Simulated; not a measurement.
# Li4Zn2Sn2Se8, PBE: a self-consistent calculation at fixed positions

Program: an electronic-structure code (development build), plane waves with its own PAW datasets. The cell is a slab in vacuum. It was generated, and needn't be a real material.

## Input

Lengths are in Å, energies in eV and positions fractional. Keys for the starting density, mixing and convergence are left out.

```yaml
crystal:
  lattice:
    - [8.219681, 0.0, 0.0]
    - [-0.042463, 6.293894, 0.0]
    - [0.0, 0.0, 21.84791445]
  atoms:
    - { symbol: Li, position: [0.379966, 0.383593, 0.38905315] }
    - { symbol: Li, position: [0.881778, 0.817916, 0.61094685] }
    - { symbol: Li, position: [0.066622, 0.302423, 0.55758973] }
    - { symbol: Li, position: [0.617783, 0.884963, 0.4488971] }
    - { symbol: Zn, position: [0.620605, 0.360682, 0.55285577] }
    - { symbol: Zn, position: [0.139085, 0.898066, 0.43921581] }
    - { symbol: Sn, position: [0.410588, 0.853645, 0.60299142] }
    - { symbol: Sn, position: [0.881134, 0.355901, 0.39748326] }
    - { symbol: Se, position: [0.406729, 0.493477, 0.59875983] }
    - { symbol: Se, position: [0.84658, 0.983358, 0.3926622] }
    - { symbol: Se, position: [0.607889, 0.500909, 0.44630021] }
    - { symbol: Se, position: [0.096148, 0.988586, 0.54265052] }
    - { symbol: Se, position: [0.845184, 0.482559, 0.59875848] }
    - { symbol: Se, position: [0.344866, 0.9925, 0.39736239] }
    - { symbol: Se, position: [0.611252, 0.943728, 0.54681932] }
    - { symbol: Se, position: [0.075669, 0.528355, 0.4410362] }
kpoints:
  mp_grid: { grid: [3, 3, 1], shift: [0.0, 0.5, 0.0] }
magnetization:
  spin_polarized: false
scf:
  occupations: { method: fermi_dirac, width: 0.0128 }
  lower_state_search: "off"
hamiltonian:
  pseudopotentials: { kind: paw }
  xc: pbe
efield:
  axis: 3
  dipole_correction: true
  amplitude: -0.109
basis:
  ecutwfc: 420
```

## Result

- Free energy: -63259.6905 eV per cell, -3953.7307 eV per atom (its zero depends on the PAW datasets)
- Energy extrapolated to zero smearing: -63259.6882 eV per cell
- Valence electrons: 192
- k-points at the start of the run: 5
- Spin: not polarised

Electrons near each atom are the smooth valence density's integral over a sphere (radii in Å: Li 1.40, Zn 1.40, Sn 1.40, Se 1.40). The spheres may overlap, only waves up to 11 Å⁻¹ are summed, and the values aren't ionic charges.

| Atom | Electrons |
|---|---|
| Li 1 | 2.66 |
| Li 2 | 2.93 |
| Li 3 | 3.30 |
| Li 4 | 3.26 |
| Zn 5 | 11.65 |
| Zn 6 | 11.88 |
| Sn 7 | 12.67 |
| Sn 8 | 12.59 |
| Se 9 | 15.32 |
| Se 10 | 15.09 |
| Se 11 | 15.06 |
| Se 12 | 15.09 |
| Se 13 | 15.19 |
| Se 14 | 15.31 |
| Se 15 | 15.42 |
| Se 16 | 15.35 |

Long-wave Fourier components of the smooth valence density, as the integral over the cell of the density times exp(-iG·r), in electrons:

| h k l | d, Å | Re | Im |
|---|---|---|---|
| 0 0 1 | 21.848 | -166 | -3.54 |
| 0 0 2 | 10.924 | 97.7 | 4.90 |
| 1 0 0 | 8.220 | -3.33 | 9.37 |
| 1 0 1 | 7.693 | 2.66 | -24.8 |
| 1 0 -1 | 7.693 | 2.80 | 8.85 |
| 0 0 3 | 7.283 | -15.8 | -3.13 |
| 1 0 2 | 6.568 | 0.40 | 31.8 |
| 1 0 -2 | 6.568 | -2.83 | -22.7 |
| 0 1 0 | 6.294 | 1.23 | 6.85 |
| 0 1 1 | 6.048 | -6.42 | -19.2 |
| 0 1 -1 | 6.048 | 4.18 | 6.77 |
| 0 0 4 | 5.462 | -50.5 | -0.99 |
| 0 1 2 | 5.454 | 7.78 | 21.5 |
| 0 1 -2 | 5.454 | -5.43 | -12.5 |

This state isn't known to be the ground state.
